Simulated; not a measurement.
# Eu2Se, PBE: a self-consistent calculation at fixed positions

Program: an electronic-structure code (development build), plane waves with its own PAW datasets. The cell is a known structure type with other elements put in, then strained and with its atoms displaced. It was generated, and needn't be a real material.

## Input

Lengths are in Å, energies in eV and positions fractional. Keys for the starting density, mixing and convergence are left out.

```yaml
crystal:
  lattice:
    - [-0.006618, 3.770971, 3.745837]
    - [3.747353, -0.012274, 3.751494]
    - [3.743906, 3.773181, -0.008828]
  atoms:
    - { symbol: Eu, position: [0.249736, 0.25736, 0.235] }
    - { symbol: Eu, position: [0.75848, 0.754501, 0.754819] }
    - { symbol: Se, position: [0.004349, 0.992875, 0.996644] }
kpoints:
  mp_grid: { grid: [4, 4, 4], shift: [0.0, 0.5, 0.0] }
magnetization:
  spin_polarized: false
scf:
  occupations: { method: fermi_dirac }
  lower_state_search: "off"
hamiltonian:
  pseudopotentials: { kind: paw }
  xc: pbe
basis:
  ecutwfc: 420
```

## Result

- Free energy: -22991.0845 eV per cell, -7663.6948 eV per atom (its zero depends on the PAW datasets)
- Energy extrapolated to zero smearing: -22990.1831 eV per cell
- Valence electrons: 50
- k-points at the start of the run: 32
- Spin: not polarised

Electrons near each atom are the smooth valence density's integral over a sphere (radii in Å: Eu 1.40, Se 1.40). The spheres may overlap, only waves up to 11 Å⁻¹ are summed, and the values aren't ionic charges.

| Atom | Electrons |
|---|---|
| Eu 1 | 14.74 |
| Eu 2 | 14.74 |
| Se 3 | 14.98 |

Long-wave Fourier components of the smooth valence density, as its integral over the cell times exp(-iG·r), in electrons:

| h k l | d, Å | Re | Im |
|---|---|---|---|
| 0 1 0 | 4.350 | 12.8 | 0.60 |
| 0 0 1 | 4.345 | 14.6 | 0.32 |
| 1 0 0 | 4.341 | 13.7 | -0.37 |
| 1 1 1 | 4.331 | 11.0 | 0.57 |
| 1 0 1 | 3.778 | -10.3 | -0.22 |
| 1 1 0 | 3.753 | -10.3 | 1.67 |
| 0 1 1 | 3.749 | -10.3 | 0.95 |
| 0 1 -1 | 2.668 | 27.3 | -0.96 |
| 1 -1 0 | 2.665 | 27.3 | -0.53 |
| 1 1 2 | 2.658 | 27.1 | 0.61 |
| 2 1 1 | 2.658 | 27.2 | -0.86 |
| 1 0 -1 | 2.654 | 27.2 | -1.48 |
| 1 2 1 | 2.651 | 27.1 | -0.34 |
| 1 -1 1 | 2.279 | 10.1 | -0.38 |

This state isn't known to be the ground state.
